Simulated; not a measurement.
# O3Ta3N3, r2SCAN: a self-consistent calculation at fixed positions

Program: an electronic-structure code (development build), plane waves with its own PAW datasets. The cell is strained, with displaced atoms. It was generated, and needn't be a real material.

## Input

Lengths are in Å, energies in eV and positions fractional. Keys for the starting density, mixing and convergence are left out.

```yaml
crystal:
  lattice:
    - [7.14498, -0.041214, 0.159161]
    - [-3.608182, 6.341098, -0.060119]
    - [0.087963, 0.01242, 4.123296]
  atoms:
    - { symbol: O, position: [0.999588, 0.009703, 0.499714] }
    - { symbol: Ta, position: [0.005343, 0.016392, 0.009526] }
    - { symbol: O, position: [0.331884, 0.673542, 0.505965] }
    - { symbol: O, position: [0.685794, 0.35247, 0.511984] }
    - { symbol: Ta, position: [0.3392, 0.676081, 0.999059] }
    - { symbol: Ta, position: [0.670208, 0.339483, 0.003533] }
    - { symbol: "N", position: [0.499508, 0.988219, 0.026134] }
    - { symbol: "N", position: [0.506682, 0.500883, 0.989207] }
    - { symbol: "N", position: [0.967899, 0.491891, 0.980692] }
kpoints:
  mp_grid: { grid: [3, 3, 5], shift: [0.0, 0.5, 0.0] }
magnetization:
  spin_polarized: false
scf:
  occupations: { method: fermi_dirac }
  lower_state_search: "off"
hamiltonian:
  pseudopotentials: { kind: paw }
  xc: r2scan
basis:
  ecutwfc: 500
```

## Result

- Free energy: -32689.4362 eV per cell, -3632.1596 eV per atom (its zero depends on the PAW datasets)
- Energy extrapolated to zero smearing: -32689.3069 eV per cell
- Valence electrons: 72
- k-points at the start of the run: 23
- Spin: not polarised

Electrons near each atom are the smooth valence density's integral over a sphere (radii in Å: O 0.95, Ta 1.40, N 1.02). The spheres may overlap, only waves up to 11 Å⁻¹ are summed, and the values aren't ionic charges.

| Atom | Electrons |
|---|---|
| O 1 | 5.64 |
| Ta 2 | 10.64 |
| O 3 | 5.64 |
| O 4 | 5.62 |
| Ta 5 | 11.16 |
| Ta 6 | 11.57 |
| N 7 | 4.70 |
| N 8 | 4.69 |
| N 9 | 4.80 |

Long-wave Fourier components of the smooth valence density, as its integral over the cell times exp(-iG·r), in electrons:

| h k l | d, Å | Re | Im |
|---|---|---|---|
| 0 1 0 | 6.320 | -5.13 | -0.29 |
| 1 -1 0 | 6.248 | -5.17 | 0.17 |
| 1 0 0 | 6.186 | -4.45 | 1.43 |
| 0 0 1 | 4.120 | 21.8 | 0.04 |
| 1 -2 0 | 3.647 | 33.8 | 5.19 |
| 1 1 0 | 3.610 | 33.6 | -5.43 |
| 2 -1 0 | 3.570 | 33.7 | -1.21 |
| 1 -1 1 | 3.496 | -3.44 | -0.60 |
| 1 0 1 | 3.496 | -4.67 | 0.85 |
| 0 1 1 | 3.462 | -3.50 | -2.54 |
| 0 1 -1 | 3.441 | -3.43 | 1.55 |
| 1 -1 -1 | 3.386 | -3.64 | -0.01 |
| 1 0 -1 | 3.366 | -4.31 | 0.53 |
| 0 2 0 | 3.160 | 11.1 | 0.35 |

This state isn't known to be the ground state.
